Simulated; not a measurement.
# Eu2P2Ag2, r2SCAN: a self-consistent calculation at fixed positions

Program: an electronic-structure code (development build), plane waves with its own PAW datasets. The cell is a known structure type with other elements put in, then strained and with its atoms displaced. It was generated, and needn't be a real material.

## Input

Lengths are in Å, energies in eV and positions fractional. Keys for the starting density, mixing and convergence are left out.

```yaml
crystal:
  lattice:
    - [2.238193, 3.921594, 0.064784]
    - [-2.238853, 3.921975, 0.044274]
    - [0.03682, 0.113032, 8.266574]
  atoms:
    - { symbol: Eu, position: [0.970756, 0.999338, 0.029965] }
    - { symbol: Eu, position: [0.920107, 0.003742, 0.511772] }
    - { symbol: P, position: [0.277878, 0.314157, 0.253643] }
    - { symbol: P, position: [0.649216, 0.641268, 0.756968] }
    - { symbol: Ag, position: [0.388163, 0.331505, 0.755081] }
    - { symbol: Ag, position: [0.654852, 0.633859, 0.249459] }
kpoints:
  mp_grid: { grid: [5, 5, 2], shift: [0.5, 0.0, 0.0] }
magnetization:
  spin_polarized: false
scf:
  occupations: { method: fermi_dirac }
  lower_state_search: standard
hamiltonian:
  pseudopotentials: { kind: paw }
  xc: r2scan
basis:
  ecutwfc: 500
```

## Result

- Free energy: -34275.8497 eV per cell, -5712.6416 eV per atom (its zero depends on the PAW datasets)
- Energy extrapolated to zero smearing: -34275.6843 eV per cell
- Valence electrons: 82
- k-points at the start of the run: 26
- Spin: not polarised

Electrons near each atom are the smooth valence density's integral over a sphere (radii in Å: Eu 1.40, P 1.39, Ag 1.40). The spheres may overlap, only waves up to 11 Å⁻¹ are summed, and the values aren't ionic charges.

| Atom | Electrons |
|---|---|
| Eu 1 | 14.68 |
| Eu 2 | 14.68 |
| P 3 | 4.49 |
| P 4 | 4.56 |
| Ag 5 | 18.26 |
| Ag 6 | 18.20 |

Long-wave Fourier components of the smooth valence density, as its integral over the cell times exp(-iG·r), in electrons:

| h k l | d, Å | Re | Im |
|---|---|---|---|
| 0 0 1 | 8.264 | 0.50 | -1.75 |
| 0 0 2 | 4.132 | -13.0 | -5.04 |
| 1 1 0 | 3.921 | 12.5 | 6.55 |
| 0 1 0 | 3.889 | 3.40 | -2.51 |
| 1 0 0 | 3.887 | 0.01 | 9.95 |
| 1 1 1 | 3.581 | -22.9 | -1.91 |
| 1 0 1 | 3.547 | 16.8 | -8.58 |
| 0 1 1 | 3.526 | 18.0 | 0.74 |
| 0 1 -1 | 3.511 | -18.9 | -0.56 |
| 1 1 -1 | 3.505 | 24.4 | -3.64 |
| 1 0 -1 | 3.489 | -15.5 | 1.73 |
| 1 1 2 | 2.884 | 24.2 | 1.63 |
| 1 0 2 | 2.862 | 35.6 | -1.15 |
| 0 1 2 | 2.840 | 33.9 | -3.59 |

This state isn't known to be the ground state.
